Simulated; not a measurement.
# Er2RhIn, PBE +U: a self-consistent calculation at fixed positions

Program: an electronic-structure code (development build), plane waves with its own PAW datasets. The cell is a known structure type with other elements put in, then strained and with its atoms displaced. It was generated, and needn't be a real material.

## Input

Lengths are in Å, energies in eV and positions fractional. Keys for the starting density, mixing and convergence are left out.

```yaml
crystal:
  lattice:
    - [3.426778, -0.009564, 0.031176]
    - [-0.009564, 3.434375, -0.014037]
    - [0.067896, -0.03057, 7.371722]
  atoms:
    - { symbol: Er, position: [0.481716, 0.514194, 0.216155], spin: 3.0 }
    - { symbol: Er, position: [0.477881, 0.515757, 0.781763], spin: -3.0 }
    - { symbol: Rh, position: [0.980231, 0.93844, 0.99876], spin: 1.0 }
    - { symbol: In, position: [0.003011, 0.960751, 0.519098] }
kpoints:
  mp_grid: { grid: [5, 5, 3], shift: [0.5, 0.0, 0.0] }
magnetization:
  spin_polarized: true
scf:
  occupations: { method: fermi_dirac, width: 0.1027 }
hamiltonian:
  pseudopotentials: { kind: paw }
  xc: pbe
  hubbard:
    projectors: all-electron-ortho-atomic
    sites: [{ species: Er, l: f, u: 6.45, j: 0.76 }]
basis:
  ecutwfc: 420
```

## Result

- Free energy: -36178.1762 eV per cell, -9044.5441 eV per atom (its zero depends on the PAW datasets)
- Energy extrapolated to zero smearing: -36178.1383 eV per cell
- Valence electrons: 74
- k-points at the start of the run: 38
- Spin: collinear
- Total spin moment of the cell: about 0.0 μB

Electrons near each atom are the smooth valence density's integral over a sphere (radii in Å: Er 1.40, Rh 1.40, In 1.40). The spheres may overlap, only waves up to 11 Å⁻¹ are summed, and the values aren't ionic charges. The spin moments are the program's own, from other spheres that don't overlap.

| Atom | Electrons | Spin moment, μB |
|---|---|---|
| Er 1 | 19.93 | 3.02 |
| Er 2 | 20.00 | -3.02 |
| Rh 3 | 16.35 | 0.00 |
| In 4 | 11.60 | 0.00 |

Long-wave Fourier components of the smooth valence density, as its integral over the cell times exp(-iG·r), in electrons:

| h k l | d, Å | Re | Im |
|---|---|---|---|
| 0 0 1 | 7.371 | 12.3 | 1.59 |
| 0 0 2 | 3.685 | -8.53 | -2.32 |
| 0 1 0 | 3.434 | -11.7 | 9.58 |
| 1 0 0 | 3.426 | -10.6 | -2.63 |
| 1 0 1 | 3.129 | -2.41 | 1.77 |
| 0 1 -1 | 3.123 | -2.87 | 1.95 |
| 0 1 1 | 3.103 | -3.67 | 3.83 |
| 1 0 -1 | 3.086 | -3.10 | -0.24 |
| 1 0 2 | 2.533 | 38.1 | 2.87 |
| 0 1 -2 | 2.523 | 37.0 | 3.81 |
| 0 1 2 | 2.502 | 37.3 | 1.72 |
| 1 0 -2 | 2.487 | 37.4 | 4.91 |
| 0 0 3 | 2.457 | -11.3 | 2.09 |
| 1 -1 0 | 2.432 | 38.1 | 1.48 |

This state isn't known to be the ground state. An open f shell has many self-consistent states, and a run often ends in a higher one.
